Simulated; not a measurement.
# Li12P4, PBE: a self-consistent calculation at fixed positions

Program: an electronic-structure code (development build), plane waves with its own PAW datasets. The cell is strained, with displaced atoms. It was generated, and needn't be a real material.

## Input

Lengths are in Å, energies in eV and positions fractional. Keys for the starting density, mixing and convergence are left out.

```yaml
crystal:
  lattice:
    - [6.413314, 3.866583, -0.010988]
    - [-2.034692, 3.688046, 0.058236]
    - [-0.061852, 0.084458, 7.437321]
  atoms:
    - { symbol: Li, position: [0.995002, 0.006798, 0.257802] }
    - { symbol: Li, position: [0.506709, 0.494264, 0.242894] }
    - { symbol: Li, position: [0.993454, 0.016864, 0.742989] }
    - { symbol: Li, position: [0.497893, 0.492605, 0.753686] }
    - { symbol: Li, position: [0.160663, 0.508935, 0.585421] }
    - { symbol: Li, position: [0.658429, 0.001367, 0.576158] }
    - { symbol: Li, position: [0.340848, 0.020828, 0.076771] }
    - { symbol: Li, position: [0.843381, 0.492582, 0.078613] }
    - { symbol: Li, position: [0.168454, 0.508237, 0.927411] }
    - { symbol: Li, position: [0.66625, 0.996109, 0.91278] }
    - { symbol: Li, position: [0.327077, 0.010347, 0.412781] }
    - { symbol: Li, position: [0.837237, 0.478817, 0.405028] }
    - { symbol: P, position: [0.170783, 0.498882, 0.239511] }
    - { symbol: P, position: [0.656636, 0.996607, 0.253778] }
    - { symbol: P, position: [0.336961, 0.008122, 0.759332] }
    - { symbol: P, position: [0.834551, 0.481439, 0.754269] }
kpoints:
  mp_grid: { grid: [3, 4, 3], shift: [0.0, 0.5, 0.5] }
magnetization:
  spin_polarized: false
scf:
  occupations: { method: fermi_dirac }
  lower_state_search: "off"
hamiltonian:
  pseudopotentials: { kind: paw }
  xc: pbe
basis:
  ecutwfc: 420
```

## Result

- Free energy: -5490.1004 eV per cell, -343.1313 eV per atom (its zero depends on the PAW datasets)
- Energy extrapolated to zero smearing: -5490.0999 eV per cell
- Valence electrons: 56
- k-points at the start of the run: 18
- Spin: not polarised

Electrons near each atom are the smooth valence density's integral over a sphere (radii in Å: Li 1.40, P 1.39). The spheres may overlap, only waves up to 11 Å⁻¹ are summed, and the values aren't ionic charges.

| Atom | Electrons |
|---|---|
| Li 1 | 2.88 |
| Li 2 | 2.98 |
| Li 3 | 2.96 |
| Li 4 | 2.94 |
| Li 5 | 2.74 |
| Li 6 | 2.81 |
| Li 7 | 2.89 |
| Li 8 | 2.81 |
| Li 9 | 2.88 |
| Li 10 | 2.80 |
| Li 11 | 2.77 |
| Li 12 | 2.76 |
| P 13 | 4.53 |
| P 14 | 4.53 |
| P 15 | 4.52 |
| P 16 | 4.52 |

Long-wave Fourier components of the smooth valence density, as its integral over the cell times exp(-iG·r), in electrons:

| h k l | d, Å | Re | Im |
|---|---|---|---|
| 1 0 0 | 7.483 | -0.29 | -0.05 |
| 0 0 1 | 7.435 | 0.75 | -0.21 |
| 1 0 -1 | 5.284 | -0.15 | -0.52 |
| 1 0 1 | 5.264 | -0.32 | -0.45 |
| 0 1 0 | 4.208 | 0.01 | -1.59 |
| 2 0 0 | 3.742 | -4.66 | 0.19 |
| 1 1 0 | 3.729 | -5.85 | -0.02 |
| 0 0 2 | 3.718 | -10.9 | 0.50 |
| 0 1 1 | 3.707 | -0.57 | 0.23 |
| 0 1 -1 | 3.619 | -0.81 | -0.11 |
| 1 -1 0 | 3.609 | -6.00 | 0.31 |
| 1 1 1 | 3.365 | 0.74 | 0.46 |
| 2 0 -1 | 3.347 | 1.35 | 0.54 |
| 2 0 1 | 3.337 | -1.72 | 0.62 |

This state isn't known to be the ground state.
